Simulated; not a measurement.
# Eu2In4B8, PBE: a self-consistent calculation at fixed positions

Program: an electronic-structure code (development build), plane waves with its own PAW datasets. The cell is a known structure type with other elements put in, then strained and with its atoms displaced. It was generated, and needn't be a real material.

## Input

Lengths are in Å, energies in eV and positions fractional. Keys for the starting density, mixing and convergence are left out.

```yaml
crystal:
  lattice:
    - [2.61139, 4.468413, 0.016323]
    - [2.834329, -4.60525, -0.147643]
    - [0.215034, -0.164797, -9.546472]
  atoms:
    - { symbol: Eu, position: [0.982135, 0.973787, 0.74466] }
    - { symbol: Eu, position: [0.079358, 0.066952, 0.243548] }
    - { symbol: In, position: [0.726246, 0.27899, 0.529499] }
    - { symbol: In, position: [0.281789, 0.734035, 0.476326] }
    - { symbol: In, position: [0.219478, 0.798534, 0.007268] }
    - { symbol: In, position: [0.763193, 0.243712, 0.004855] }
    - { symbol: B, position: [0.285087, 0.15907, 0.978753] }
    - { symbol: B, position: [0.740971, 0.869973, 0.000321] }
    - { symbol: B, position: [0.143325, 0.277428, 0.485901] }
    - { symbol: B, position: [0.812183, 0.701545, 0.493933] }
    - { symbol: B, position: [0.442169, 0.008972, 0.706553] }
    - { symbol: B, position: [0.977169, 0.489344, 0.83385] }
    - { symbol: B, position: [0.470772, 0.005751, 0.324939] }
    - { symbol: B, position: [0.982872, 0.492472, 0.188776] }
kpoints:
  mp_grid: { grid: [4, 4, 2], shift: [0.5, 0.0, 0.5] }
magnetization:
  spin_polarized: false
scf:
  occupations: { method: fermi_dirac }
  lower_state_search: "off"
hamiltonian:
  pseudopotentials: { kind: paw }
  xc: pbe
basis:
  ecutwfc: 420
```

## Result

- Free energy: -41132.2359 eV per cell, -2938.0169 eV per atom (its zero depends on the PAW datasets)
- Energy extrapolated to zero smearing: -41131.5094 eV per cell
- Valence electrons: 110
- k-points at the start of the run: 16
- Spin: not polarised

Electrons near each atom are the smooth valence density's integral over a sphere (radii in Å: Eu 1.40, In 1.40, B 1.15). The spheres may overlap, only waves up to 11 Å⁻¹ are summed, and the values aren't ionic charges.

| Atom | Electrons |
|---|---|
| Eu 1 | 14.94 |
| Eu 2 | 14.95 |
| In 3 | 11.89 |
| In 4 | 11.97 |
| In 5 | 12.17 |
| In 6 | 12.21 |
| B 7 | 2.91 |
| B 8 | 2.62 |
| B 9 | 2.55 |
| B 10 | 2.48 |
| B 11 | 2.48 |
| B 12 | 2.56 |
| B 13 | 2.76 |
| B 14 | 2.47 |

Long-wave Fourier components of the smooth valence density, as its integral over the cell times exp(-iG·r), in electrons:

| h k l | d, Å | Re | Im |
|---|---|---|---|
| 0 0 1 | 9.534 | 0.87 | -0.45 |
| 0 0 2 | 4.767 | 16.1 | -1.96 |
| 0 1 0 | 4.765 | 27.2 | -4.37 |
| 1 0 0 | 4.565 | 25.0 | -4.85 |
| 1 -1 0 | 4.531 | -14.1 | -6.96 |
| 0 1 1 | 4.364 | 2.65 | -0.03 |
| 0 1 -1 | 4.168 | 9.67 | -2.09 |
| 1 0 1 | 4.152 | -3.47 | 1.17 |
| 1 -1 -1 | 4.146 | -1.51 | -3.55 |
| 1 0 -1 | 4.084 | 16.2 | -0.76 |
| 1 -1 1 | 4.040 | 0.92 | -2.42 |
| 0 1 2 | 3.471 | -24.0 | 1.40 |
| 1 -1 -2 | 3.341 | -40.6 | -0.48 |
| 1 0 2 | 3.333 | -13.4 | 2.89 |

This state isn't known to be the ground state.
